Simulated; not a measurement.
# Cl2F2Ba2Zn4Te4, a composed functional: a self-consistent calculation at fixed positions

Program: an electronic-structure code (development build), plane waves with its own PAW datasets. The cell is a stack of two films. It was generated, and needn't be a real material.

## Input

Lengths are in Å, energies in eV and positions fractional. Keys for the starting density, mixing and convergence are left out.

```yaml
crystal:
  lattice:
    - [4.454623, -0.006168, -0.015961]
    - [0.006168, -4.441741, -0.054107]
    - [-0.073535, 0.249288, 20.771936]
  atoms:
    - { symbol: Cl, position: [0.692185, 0.477534, 0.208487] }
    - { symbol: Cl, position: [0.172647, 0.994742, 0.091299] }
    - { symbol: F, position: [0.623998, 0.947616, 0.333316] }
    - { symbol: F, position: [0.126528, 0.457337, 0.336254] }
    - { symbol: Ba, position: [0.63015, 0.422449, 0.039886] }
    - { symbol: Ba, position: [0.104787, 0.922671, 0.25372] }
    - { symbol: Zn, position: [0.700168, 0.744117, 0.505605] }
    - { symbol: Zn, position: [0.196217, 0.215508, 0.639918] }
    - { symbol: Zn, position: [0.759082, 0.769606, 0.780127] }
    - { symbol: Zn, position: [0.250661, 0.216023, 0.939004] }
    - { symbol: Te, position: [0.243262, 0.730714, 0.418993] }
    - { symbol: Te, position: [0.785353, 0.256, 0.565841] }
    - { symbol: Te, position: [0.242757, 0.739343, 0.704568] }
    - { symbol: Te, position: [0.727551, 0.209831, 0.860936] }
kpoints:
  mp_grid: { grid: [4, 4, 1], shift: [0.5, 0.0, 0.0] }
magnetization:
  spin_polarized: false
scf:
  occupations: { method: fermi_dirac, width: 0.0527 }
  lower_state_search: "off"
hamiltonian:
  pseudopotentials: { kind: paw }
  xc: { exchange: { rpbe: 0.17, slater: 0.83 }, correlation: lda }
basis:
  ecutwfc: 420
```

## Result

- Free energy: -55874.9653 eV per cell, -3991.0690 eV per atom (its zero depends on the PAW datasets)
- Energy extrapolated to zero smearing: -55874.9446 eV per cell
- Valence electrons: 160
- k-points at the start of the run: 8
- Spin: not polarised

Electrons near each atom are the smooth valence density's integral over a sphere (radii in Å: Cl 1.28, F 0.96, Ba 1.40, Zn 1.40, Te 1.40). The spheres may overlap, only waves up to 11 Å⁻¹ are summed, and the values aren't ionic charges.

| Atom | Electrons |
|---|---|
| Cl 1 | 6.21 |
| Cl 2 | 6.19 |
| F 3 | 6.62 |
| F 4 | 6.63 |
| Ba 5 | 7.36 |
| Ba 6 | 7.32 |
| Zn 7 | 11.21 |
| Zn 8 | 11.37 |
| Zn 9 | 11.12 |
| Zn 10 | 11.20 |
| Te 11 | 13.92 |
| Te 12 | 14.27 |
| Te 13 | 14.20 |
| Te 14 | 14.18 |

Long-wave Fourier components of the smooth valence density, as its integral over the cell times exp(-iG·r), in electrons:

| h k l | d, Å | Re | Im |
|---|---|---|---|
| 0 0 1 | 20.767 | -19.1 | 17.0 |
| 0 0 2 | 10.383 | -1.12 | 7.61 |
| 0 0 3 | 6.922 | 4.90 | 4.74 |
| 0 0 4 | 5.192 | -2.97 | -4.95 |
| 1 0 0 | 4.455 | 3.92 | 0.69 |
| 0 1 0 | 4.441 | 5.43 | 0.01 |
| 0 1 -1 | 4.364 | -7.79 | -28.1 |
| 1 0 -1 | 4.362 | 2.03 | 1.24 |
| 1 0 1 | 4.349 | -12.8 | 1.43 |
| 0 1 1 | 4.321 | 14.0 | -20.0 |
| 0 0 5 | 4.153 | -6.90 | -0.35 |
| 0 1 -2 | 4.119 | 4.06 | -21.3 |
| 1 0 -2 | 4.104 | -2.56 | 10.4 |
| 1 0 2 | 4.083 | -11.2 | -0.64 |

This state isn't known to be the ground state.
